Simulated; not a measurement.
# Au2Br6Cs2, r2SCAN: a self-consistent calculation at fixed positions

Program: an electronic-structure code (development build), plane waves with its own PAW datasets. The cell is strained, with displaced atoms. It was generated, and needn't be a real material.

## Input

Lengths are in Å, energies in eV and positions fractional. Keys for the starting density, mixing and convergence are left out.

```yaml
crystal:
  lattice:
    - [-0.034407, 7.792278, -0.006111]
    - [7.737382, -0.034407, -0.027595]
    - [3.871595, 3.883388, -5.673263]
  atoms:
    - { symbol: Au, position: [0.014368, 0.015616, 0.981744] }
    - { symbol: Au, position: [0.490859, 0.491784, 0.013456] }
    - { symbol: Br, position: [0.2384, 0.208642, 0.007313] }
    - { symbol: Br, position: [0.20774, 0.779783, 0.013664] }
    - { symbol: Br, position: [0.79681, 0.797472, 0.967452] }
    - { symbol: Br, position: [0.801099, 0.22942, 0.98851] }
    - { symbol: Br, position: [0.73805, 0.718791, 0.549591] }
    - { symbol: Br, position: [0.284778, 0.283982, 0.422899] }
    - { symbol: Cs, position: [0.739123, 0.226514, 0.515782] }
    - { symbol: Cs, position: [0.267691, 0.752175, 0.481844] }
kpoints:
  mp_grid: { grid: [3, 3, 3], shift: [0.0, 0.0, 0.5] }
magnetization:
  spin_polarized: false
scf:
  occupations: { method: methfessel_paxton, width: 0.0143 }
  lower_state_search: "off"
hamiltonian:
  pseudopotentials: { kind: paw }
  xc: r2scan
basis:
  ecutwfc: 500
```

## Result

- Free energy: -54465.9565 eV per cell, -5446.5957 eV per atom (its zero depends on the PAW datasets)
- Energy extrapolated to zero smearing: -54465.9565 eV per cell
- Valence electrons: 98
- k-points at the start of the run: 14
- Spin: not polarised

Electrons near each atom are the smooth valence density's integral over a sphere (radii in Å: Au 1.40, Br 1.40, Cs 1.40). The spheres may overlap, only waves up to 11 Å⁻¹ are summed, and the values aren't ionic charges.

| Atom | Electrons |
|---|---|
| Au 1 | 18.06 |
| Au 2 | 17.82 |
| Br 3 | 6.14 |
| Br 4 | 6.18 |
| Br 5 | 6.12 |
| Br 6 | 6.19 |
| Br 7 | 6.08 |
| Br 8 | 6.23 |
| Cs 9 | 6.67 |
| Cs 10 | 6.67 |

Long-wave Fourier components of the smooth valence density, as its integral over the cell times exp(-iG·r), in electrons:

| h k l | d, Å | Re | Im |
|---|---|---|---|
| 1 0 1 | 6.422 | -0.08 | 0.69 |
| 1 0 0 | 6.412 | 2.43 | -2.61 |
| 0 1 1 | 6.408 | 2.54 | 0.67 |
| 0 1 0 | 6.365 | 3.58 | -2.48 |
| 0 0 1 | 5.656 | 31.6 | 0.31 |
| 1 -1 0 | 5.515 | 31.9 | -0.36 |
| 1 1 1 | 5.466 | 31.4 | -1.54 |
| 1 -1 -1 | 3.956 | 30.2 | -1.36 |
| 1 1 2 | 3.943 | 29.7 | -1.25 |
| 1 -1 1 | 3.941 | 29.7 | -0.36 |
| 1 1 0 | 3.918 | 29.6 | 0.46 |
| 2 0 1 | 3.896 | 29.9 | 0.33 |
| 0 2 1 | 3.869 | 29.8 | 1.14 |
| 0 1 2 | 3.399 | 5.15 | 3.74 |

This state isn't known to be the ground state.
